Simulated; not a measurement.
# IrGa, a composed functional: a self-consistent calculation at fixed positions

Program: an electronic-structure code (development build), plane waves with its own PAW datasets. The cell matches entry 1523837 of the Crystallography Open Database, at 1.029 times its volume per atom.

## Input

Lengths are in Å, energies in eV and positions fractional. Keys for the starting density, mixing and convergence are left out.

```yaml
crystal:
  lattice:
    - [3.033135, 0.0, 0.0]
    - [0.0, 3.033135, 0.0]
    - [0.0, 0.0, 3.033135]
  atoms:
    - { symbol: Ir, position: [0.5, 0.5, 0.5] }
    - { symbol: Ga, position: [0.0, 0.0, 0.0] }
kpoints:
  mp_grid: { grid: [6, 6, 6], shift: [0.5, 0.5, 0.5] }
magnetization:
  spin_polarized: false
scf:
  occupations: { method: fermi_dirac }
  lower_state_search: "off"
hamiltonian:
  pseudopotentials: { kind: paw }
  xc: { exchange: { pbe: 0.23, slater: 0.77 }, correlation: lda }
basis:
  ecutwfc: 420
```

## Result

- Free energy: -15479.6556 eV per cell, -7739.8278 eV per atom (its zero depends on the PAW datasets)
- Energy extrapolated to zero smearing: -15479.6535 eV per cell
- Valence electrons: 30
- k-points at the start of the run: 10
- Spin: not polarised

Electrons near each atom are the smooth valence density's integral over a sphere (radii in Å: Ir 1.40, Ga 1.40). The spheres may overlap, only waves up to 11 Å⁻¹ are summed, and the values aren't ionic charges.

| Atom | Electrons |
|---|---|
| Ir 1 | 16.20 |
| Ga 2 | 12.48 |

Long-wave Fourier components of the smooth valence density, as its integral over the cell times exp(-iG·r), in electrons:

| h k l | d, Å | Re | Im |
|---|---|---|---|
| 0 0 1 | 3.033 | -0.95 | 0.00 |
| 0 1 0 | 3.033 | -0.95 | 0.00 |
| 1 0 0 | 3.033 | -0.95 | 0.00 |
| 0 1 1 | 2.145 | 13.7 | 0.00 |
| 0 1 -1 | 2.145 | 13.7 | 0.00 |
| 1 0 1 | 2.145 | 13.7 | 0.00 |
| 1 0 -1 | 2.145 | 13.7 | 0.00 |
| 1 1 0 | 2.145 | 13.7 | 0.00 |
| 1 -1 0 | 2.145 | 13.7 | 0.00 |
| 1 1 1 | 1.751 | 1.88 | 0.00 |
| 1 1 -1 | 1.751 | 1.88 | 0.00 |
| 1 -1 1 | 1.751 | 1.88 | 0.00 |
| 1 -1 -1 | 1.751 | 1.88 | 0.00 |
| 0 0 2 | 1.517 | 8.38 | 0.00 |

This state isn't known to be the ground state.
